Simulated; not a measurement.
# Cu4Nd2, a composed functional: a self-consistent calculation at fixed positions

Program: an electronic-structure code (development build), plane waves with its own PAW datasets. The cell is strained, with displaced atoms. It was generated, and needn't be a real material.

## Input

Lengths are in Å, energies in eV and positions fractional. Keys for the starting density, mixing and convergence are left out.

```yaml
crystal:
  lattice:
    - [-2.271387, 3.641969, 3.646102]
    - [4.371154, -0.002251, -0.099281]
    - [2.267777, 3.726351, -3.728219]
  atoms:
    - { symbol: Cu, position: [0.215533, 0.099376, 0.884278] }
    - { symbol: Cu, position: [0.663873, 0.199268, 0.236095] }
    - { symbol: Cu, position: [0.819861, 0.87523, 0.095319] }
    - { symbol: Cu, position: [0.382067, 0.837673, 0.725237] }
    - { symbol: Nd, position: [0.787896, 0.593452, 0.667496] }
    - { symbol: Nd, position: [0.192498, 0.447458, 0.310845] }
kpoints:
  mp_grid: { grid: [4, 5, 4], shift: [0.5, 0.0, 0.5] }
magnetization:
  spin_polarized: false
scf:
  occupations: { method: fermi_dirac }
  lower_state_search: "off"
hamiltonian:
  pseudopotentials: { kind: paw }
  xc: { exchange: rpw86, correlation: lyp }
basis:
  ecutwfc: 420
```

## Result

- Free energy: -41381.9501 eV per cell, -6896.9917 eV per atom (its zero depends on the PAW datasets)
- Energy extrapolated to zero smearing: -41381.4889 eV per cell
- Valence electrons: 104
- k-points at the start of the run: 40
- Spin: not polarised

Electrons near each atom are the smooth valence density's integral over a sphere (radii in Å: Cu 1.40, Nd 1.40). The spheres may overlap, only waves up to 11 Å⁻¹ are summed, and the values aren't ionic charges.

| Atom | Electrons |
|---|---|
| Cu 1 | 18.71 |
| Cu 2 | 18.60 |
| Cu 3 | 18.66 |
| Cu 4 | 18.57 |
| Nd 5 | 11.59 |
| Nd 6 | 11.58 |

Long-wave Fourier components of the smooth valence density, as its integral over the cell times exp(-iG·r), in electrons:

| h k l | d, Å | Re | Im |
|---|---|---|---|
| 0 0 1 | 5.235 | 16.9 | 0.98 |
| 1 0 0 | 5.115 | -4.42 | 2.30 |
| 1 -1 -1 | 3.822 | 4.00 | -6.24 |
| 1 -1 0 | 3.760 | -1.42 | -3.83 |
| 0 1 1 | 3.754 | 2.00 | 4.42 |
| 1 0 1 | 3.683 | 35.7 | -3.94 |
| 0 1 0 | 3.670 | 22.8 | 2.27 |
| 1 0 -1 | 3.634 | -21.3 | 7.99 |
| 1 -1 -2 | 2.680 | 25.2 | -4.10 |
| 0 1 2 | 2.666 | 22.2 | 3.45 |
| 2 -1 -1 | 2.650 | -10.8 | 1.89 |
| 2 -1 0 | 2.638 | 26.8 | 0.61 |
| 0 0 2 | 2.617 | -26.5 | -6.61 |
| 1 -1 1 | 2.617 | 29.6 | -1.69 |

This state isn't known to be the ground state.
